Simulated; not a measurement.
# Se4Cm2, PBE: a self-consistent calculation at fixed positions

Program: an electronic-structure code (development build), plane waves with its own PAW datasets. The cell is a known structure type with other elements put in, then strained and with its atoms displaced. It was generated, and needn't be a real material.

## Input

Lengths are in Å, energies in eV and positions fractional. Keys for the starting density, mixing and convergence are left out.

```yaml
crystal:
  lattice:
    - [4.168948, -0.044058, -0.014889]
    - [-0.044058, 3.962224, -0.039087]
    - [-0.030377, -0.079747, 8.323785]
  atoms:
    - { symbol: Se, position: [0.99187, 0.990485, 0.999033] }
    - { symbol: Se, position: [0.529376, 0.474168, 0.0168] }
    - { symbol: Se, position: [0.519982, 0.015869, 0.626478] }
    - { symbol: Se, position: [0.025673, 0.519975, 0.389741] }
    - { symbol: Cm, position: [0.504954, 0.011478, 0.283159], spin: 7.0 }
    - { symbol: Cm, position: [0.996026, 0.513652, 0.746475], spin: 7.0 }
kpoints:
  mp_grid: { grid: [4, 5, 2], shift: [0.0, 0.5, 0.0] }
magnetization:
  spin_polarized: true
scf:
  occupations: { method: fermi_dirac, width: 0.0519 }
hamiltonian:
  pseudopotentials: { kind: paw }
  xc: pbe
basis:
  ecutwfc: 420
```

## Result

- Free energy: -54273.3617 eV per cell, -9045.5603 eV per atom (its zero depends on the PAW datasets)
- Energy extrapolated to zero smearing: -54273.3565 eV per cell
- Valence electrons: 100
- k-points at the start of the run: 22
- Spin: collinear
- Total spin moment of the cell: about 13.8 μB

Electrons near each atom are the smooth valence density's integral over a sphere (radii in Å: Se 1.40, Cm 1.40). The spheres may overlap, only waves up to 11 Å⁻¹ are summed, and the values aren't ionic charges. The spin moments are the program's own, from other spheres that don't overlap.

| Atom | Electrons | Spin moment, μB |
|---|---|---|
| Se 1 | 15.03 | -0.03 |
| Se 2 | 15.02 | -0.04 |
| Se 3 | 15.11 | -0.01 |
| Se 4 | 15.12 | -0.01 |
| Cm 5 | 15.36 | 6.62 |
| Cm 6 | 15.38 | 6.58 |

Long-wave Fourier components of the smooth valence density, as its integral over the cell times exp(-iG·r), in electrons:

| h k l | d, Å | Re | Im |
|---|---|---|---|
| 0 0 1 | 8.322 | 4.09 | -0.01 |
| 1 0 0 | 4.168 | 0.15 | 3.24 |
| 0 0 2 | 4.161 | 3.69 | 1.75 |
| 0 1 0 | 3.961 | 0.18 | -0.79 |
| 1 0 -1 | 3.738 | 3.71 | -4.45 |
| 1 0 1 | 3.716 | -0.49 | 10.8 |
| 0 1 -1 | 3.604 | -0.94 | 3.15 |
| 0 1 1 | 3.550 | -1.18 | -5.77 |
| 1 0 -2 | 2.956 | -1.61 | -17.8 |
| 1 0 2 | 2.934 | 5.13 | 20.9 |
| 1 -1 0 | 2.903 | -19.2 | -4.47 |
| 0 1 -2 | 2.897 | 1.44 | 13.7 |
| 0 1 2 | 2.841 | -3.45 | -15.4 |
| 1 1 0 | 2.841 | -17.4 | 7.76 |

This state isn't known to be the ground state. An open f shell has many self-consistent states, and a run often ends in a higher one.
